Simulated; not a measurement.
# Sm3In3Mg3, PBE: a self-consistent calculation at fixed positions

Program: an electronic-structure code (development build), plane waves with its own PAW datasets. The cell is strained, with displaced atoms. It was generated, and needn't be a real material.

## Input

Lengths are in Å, energies in eV and positions fractional. Keys for the starting density, mixing and convergence are left out.

```yaml
crystal:
  lattice:
    - [4.049416, 6.684761, 0.044944]
    - [-3.557552, 6.400783, -0.070079]
    - [0.071057, -0.008965, 4.808876]
  atoms:
    - { symbol: Sm, position: [0.553817, 0.460966, 0.045608] }
    - { symbol: Sm, position: [0.449294, 0.01202, 0.062867] }
    - { symbol: Sm, position: [0.009569, 0.578725, 0.983233] }
    - { symbol: In, position: [0.982766, 0.010137, 0.970805] }
    - { symbol: Mg, position: [0.25761, 0.763489, 0.522405] }
    - { symbol: Mg, position: [0.747011, 0.011003, 0.498235] }
    - { symbol: Mg, position: [0.015132, 0.241092, 0.516762] }
    - { symbol: In, position: [0.323038, 0.338062, 0.49262] }
    - { symbol: In, position: [0.670936, 0.663019, 0.483375] }
kpoints:
  mp_grid: { grid: [3, 3, 4], shift: [0.0, 0.0, 0.5] }
magnetization:
  spin_polarized: false
scf:
  occupations: { method: fermi_dirac }
  lower_state_search: "off"
hamiltonian:
  pseudopotentials: { kind: paw }
  xc: pbe
basis:
  ecutwfc: 420
```

## Result

- Free energy: -47287.4477 eV per cell, -5254.1609 eV per atom (its zero depends on the PAW datasets)
- Energy extrapolated to zero smearing: -47286.1935 eV per cell
- Valence electrons: 117
- k-points at the start of the run: 18
- Spin: not polarised

Electrons near each atom are the smooth valence density's integral over a sphere (radii in Å: Sm 1.40, In 1.40, Mg 1.40). The spheres may overlap, only waves up to 11 Å⁻¹ are summed, and the values aren't ionic charges.

| Atom | Electrons |
|---|---|
| Sm 1 | 13.69 |
| Sm 2 | 13.71 |
| Sm 3 | 13.67 |
| In 4 | 11.56 |
| Mg 5 | 8.95 |
| Mg 6 | 8.94 |
| Mg 7 | 8.95 |
| In 8 | 11.67 |
| In 9 | 11.64 |

Long-wave Fourier components of the smooth valence density, as its integral over the cell times exp(-iG·r), in electrons:

| h k l | d, Å | Re | Im |
|---|---|---|---|
| 1 0 0 | 6.785 | -3.07 | -0.39 |
| 1 1 0 | 6.529 | -2.62 | 1.77 |
| 0 1 0 | 6.357 | -1.88 | 0.80 |
| 0 0 1 | 4.807 | -0.79 | -4.58 |
| 1 0 1 | 3.968 | 3.21 | 12.8 |
| 2 1 0 | 3.904 | 7.96 | 3.04 |
| 0 1 -1 | 3.887 | 1.52 | 1.56 |
| 1 1 -1 | 3.881 | 3.68 | 0.30 |
| 1 0 -1 | 3.879 | 0.45 | -9.53 |
| 1 1 1 | 3.861 | 0.98 | 7.27 |
| 1 -1 0 | 3.794 | 9.39 | 2.96 |
| 0 1 1 | 3.784 | -1.11 | 2.10 |
| 1 2 0 | 3.659 | 6.39 | 3.01 |
| 2 0 0 | 3.393 | 15.8 | -1.00 |

This state isn't known to be the ground state.
